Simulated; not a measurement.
# F6NiCs2, r2SCAN: a self-consistent calculation at fixed positions

Program: an electronic-structure code (development build), plane waves with its own PAW datasets. The cell is a known structure type with other elements put in, at an estimated volume. It was generated, and needn't be a real material.

## Input

Lengths are in Å, energies in eV and positions fractional. Keys for the starting density, mixing and convergence are left out.

```yaml
crystal:
  lattice:
    - [0.0, 4.318979, 4.318979]
    - [4.318979, 0.0, 4.318979]
    - [4.318979, 4.318979, 0.0]
  atoms:
    - { symbol: F, position: [0.798, 0.202, 0.202] }
    - { symbol: F, position: [0.202, 0.798, 0.202] }
    - { symbol: F, position: [0.202, 0.798, 0.798] }
    - { symbol: F, position: [0.798, 0.202, 0.798] }
    - { symbol: F, position: [0.202, 0.202, 0.798] }
    - { symbol: F, position: [0.798, 0.798, 0.202] }
    - { symbol: Ni, position: [0.0, 0.0, 0.0] }
    - { symbol: Cs, position: [0.25, 0.25, 0.25] }
    - { symbol: Cs, position: [0.75, 0.75, 0.75] }
kpoints:
  mp_grid: { grid: [4, 4, 4], shift: [0.0, 0.0, 0.0] }
magnetization:
  spin_polarized: false
scf:
  occupations: { method: fermi_dirac }
  lower_state_search: "off"
hamiltonian:
  pseudopotentials: { kind: paw }
  xc: r2scan
basis:
  ecutwfc: 500
```

## Result

- Free energy: -22080.6348 eV per cell, -2453.4039 eV per atom (its zero depends on the PAW datasets)
- Energy extrapolated to zero smearing: -22080.6348 eV per cell
- Valence electrons: 78
- k-points at the start of the run: 8
- Spin: not polarised

Electrons near each atom are the smooth valence density's integral over a sphere (radii in Å: F 0.96, Ni 1.38, Cs 1.40). The spheres may overlap, only waves up to 11 Å⁻¹ are summed, and the values aren't ionic charges.

| Atom | Electrons |
|---|---|
| F 1 | 6.74 |
| F 2 | 6.74 |
| F 3 | 6.74 |
| F 4 | 6.74 |
| F 5 | 6.74 |
| F 6 | 6.74 |
| Ni 7 | 20.50 |
| Cs 8 | 6.72 |
| Cs 9 | 6.72 |

Long-wave Fourier components of the smooth valence density, as its integral over the cell times exp(-iG·r), in electrons:

| h k l | d, Å | Re | Im |
|---|---|---|---|
| 0 0 1 | 4.987 | 27.2 | 0.00 |
| 0 1 0 | 4.987 | 27.2 | 0.00 |
| 1 0 0 | 4.987 | 27.2 | 0.00 |
| 1 1 1 | 4.987 | 27.2 | 0.00 |
| 0 1 1 | 4.319 | 19.6 | 0.00 |
| 1 0 1 | 4.319 | 19.6 | 0.00 |
| 1 1 0 | 4.319 | 19.6 | 0.00 |
| 0 1 -1 | 3.054 | 12.3 | 0.00 |
| 1 0 -1 | 3.054 | 12.3 | 0.00 |
| 1 1 2 | 3.054 | 12.3 | 0.00 |
| 1 2 1 | 3.054 | 12.3 | 0.00 |
| 1 -1 0 | 3.054 | 12.3 | 0.00 |
| 2 1 1 | 3.054 | 12.3 | 0.00 |
| 0 1 2 | 2.604 | 10.3 | 0.00 |

This state isn't known to be the ground state.
